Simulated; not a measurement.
# Ga2Ag2, a composed functional: a self-consistent calculation at fixed positions

Program: an electronic-structure code (development build), plane waves with its own PAW datasets. The cell is strained, with displaced atoms. It was generated, and needn't be a real material.

## Input

Lengths are in Å, energies in eV and positions fractional. Keys for the starting density, mixing and convergence are left out.

```yaml
crystal:
  lattice:
    - [3.136261, -0.03708, -3.011307]
    - [-0.071708, 3.133513, -0.034628]
    - [3.125919, -0.106336, 3.000964]
  atoms:
    - { symbol: Ga, position: [0.024424, 0.498106, 0.517848] }
    - { symbol: Ga, position: [0.524488, 0.476521, 0.032467] }
    - { symbol: Ag, position: [0.987202, 0.993492, 0.008879] }
    - { symbol: Ag, position: [0.517131, 0.992717, 0.498537] }
kpoints:
  mp_grid: { grid: [4, 6, 4], shift: [0.0, 0.5, 0.0] }
magnetization:
  spin_polarized: false
scf:
  occupations: { method: fermi_dirac, width: 0.0495 }
  lower_state_search: "off"
hamiltonian:
  pseudopotentials: { kind: paw }
  xc:
    exchange: { pbe: { weight: 1.0, kappa: 0.541, mu: 0.1262 } }
    correlation: lyp
basis:
  ecutwfc: 420
```

## Result

- Free energy: -22492.6023 eV per cell, -5623.1506 eV per atom (its zero depends on the PAW datasets)
- Energy extrapolated to zero smearing: -22492.5944 eV per cell
- Valence electrons: 64
- k-points at the start of the run: 48
- Spin: not polarised

Electrons near each atom are the smooth valence density's integral over a sphere (radii in Å: Ga 1.40, Ag 1.40). The spheres may overlap, only waves up to 11 Å⁻¹ are summed, and the values aren't ionic charges.

| Atom | Electrons |
|---|---|
| Ga 1 | 12.28 |
| Ga 2 | 12.33 |
| Ag 3 | 18.37 |
| Ag 4 | 18.37 |

Long-wave Fourier components of the smooth valence density, as its integral over the cell times exp(-iG·r), in electrons:

| h k l | d, Å | Re | Im |
|---|---|---|---|
| 1 0 0 | 4.344 | 0.04 | 2.90 |
| 0 0 1 | 4.326 | -0.18 | -1.97 |
| 0 1 0 | 3.130 | 7.46 | -0.35 |
| 1 0 1 | 3.129 | 8.20 | 4.77 |
| 1 0 -1 | 3.006 | 6.84 | 0.16 |
| 0 1 -1 | 2.596 | 0.40 | -1.17 |
| 1 -1 0 | 2.558 | -0.14 | 1.03 |
| 1 1 0 | 2.521 | 0.02 | 3.10 |
| 0 1 1 | 2.480 | -0.01 | -1.12 |
| 1 -1 1 | 2.265 | 33.3 | -7.30 |
| 1 1 -1 | 2.193 | 33.2 | 2.22 |
| 2 0 0 | 2.172 | 32.2 | -4.93 |
| 1 1 1 | 2.164 | 32.6 | -3.24 |
| 0 0 2 | 2.163 | 32.2 | -5.38 |

This state isn't known to be the ground state.
